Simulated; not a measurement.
# Pt8Yb4, PBE +U: a self-consistent calculation at fixed positions

Program: an electronic-structure code (development build), plane waves with its own PAW datasets. The cell matches entry 2310949 of the Crystallography Open Database, at 1.006 times its volume per atom.

## Input

Lengths are in Å, energies in eV and positions fractional. Keys for the starting density, mixing and convergence are left out.

```yaml
crystal:
  lattice:
    - [0.0, 3.6981183, 3.6981183]
    - [7.39623661, 0.0, 7.39623661]
    - [3.6981183, 3.6981183, 0.0]
  atoms:
    - { symbol: Pt, position: [0.625, 0.3125, 0.625] }
    - { symbol: Pt, position: [0.625, 0.8125, 0.625] }
    - { symbol: Pt, position: [0.125, 0.3125, 0.625] }
    - { symbol: Pt, position: [0.125, 0.8125, 0.625] }
    - { symbol: Pt, position: [0.625, 0.3125, 0.125] }
    - { symbol: Pt, position: [0.625, 0.8125, 0.125] }
    - { symbol: Pt, position: [0.625, 0.0625, 0.625] }
    - { symbol: Pt, position: [0.625, 0.5625, 0.625] }
    - { symbol: Yb, position: [0.0, 0.0, 0.0] }
    - { symbol: Yb, position: [0.0, 0.5, 0.0] }
    - { symbol: Yb, position: [0.25, 0.125, 0.25] }
    - { symbol: Yb, position: [0.25, 0.625, 0.25] }
kpoints:
  mp_grid: { grid: [4, 2, 4], shift: [0.0, 0.0, 0.0] }
magnetization:
  spin_polarized: true
scf:
  occupations: { method: fermi_dirac, width: 0.0596 }
hamiltonian:
  pseudopotentials: { kind: paw }
  xc: pbe
  hubbard:
    projectors: all-electron-ortho-atomic
    sites: [{ species: Yb, l: f, u_eff: 4.42 }]
basis:
  ecutwfc: 420
```

## Result

- Free energy: -155372.7850 eV per cell, -12947.7321 eV per atom (its zero depends on the PAW datasets)
- Energy extrapolated to zero smearing: -155372.7494 eV per cell
- Valence electrons: 240
- k-points at the start of the run: 20 (the crystal's symmetry wasn't imposed)
- Spin: collinear, with every site's spin moment under 0.01 μB

Electrons near each atom are the smooth valence density's integral over a sphere (radii in Å: Pt 1.40, Yb 1.40). The spheres may overlap, only waves up to 11 Å⁻¹ are summed, and the values aren't ionic charges.

| Atom | Electrons |
|---|---|
| Pt 1 | 17.35 |
| Pt 2 | 17.35 |
| Pt 3 | 17.35 |
| Pt 4 | 17.35 |
| Pt 5 | 17.35 |
| Pt 6 | 17.35 |
| Pt 7 | 17.35 |
| Pt 8 | 17.35 |
| Yb 9 | 22.30 |
| Yb 10 | 22.30 |
| Yb 11 | 22.30 |
| Yb 12 | 22.30 |

Long-wave Fourier components of the smooth valence density, as its integral over the cell times exp(-iG·r), in electrons:

| h k l | d, Å | Re | Im |
|---|---|---|---|
| 0 2 0 | 4.270 | -0.26 | 0.26 |
| 1 2 1 | 4.270 | -0.26 | -0.26 |
| 1 0 0 | 4.270 | -0.26 | 0.26 |
| 0 0 1 | 4.270 | -0.26 | 0.26 |
| 1 4 1 | 2.615 | 60.2 | 0.00 |
| 0 2 -1 | 2.615 | 60.2 | 0.00 |
| 1 -2 0 | 2.615 | 60.2 | 0.00 |
| 1 0 -1 | 2.615 | 60.2 | 0.00 |
| 2 2 1 | 2.615 | 60.2 | 0.00 |
| 1 2 2 | 2.615 | 60.2 | 0.00 |
| 1 4 0 | 2.230 | 48.2 | 48.2 |
| 0 4 1 | 2.230 | 48.2 | 48.2 |
| 2 4 1 | 2.230 | 48.2 | -48.2 |
| 1 4 2 | 2.230 | 48.2 | -48.2 |

This state isn't known to be the ground state.
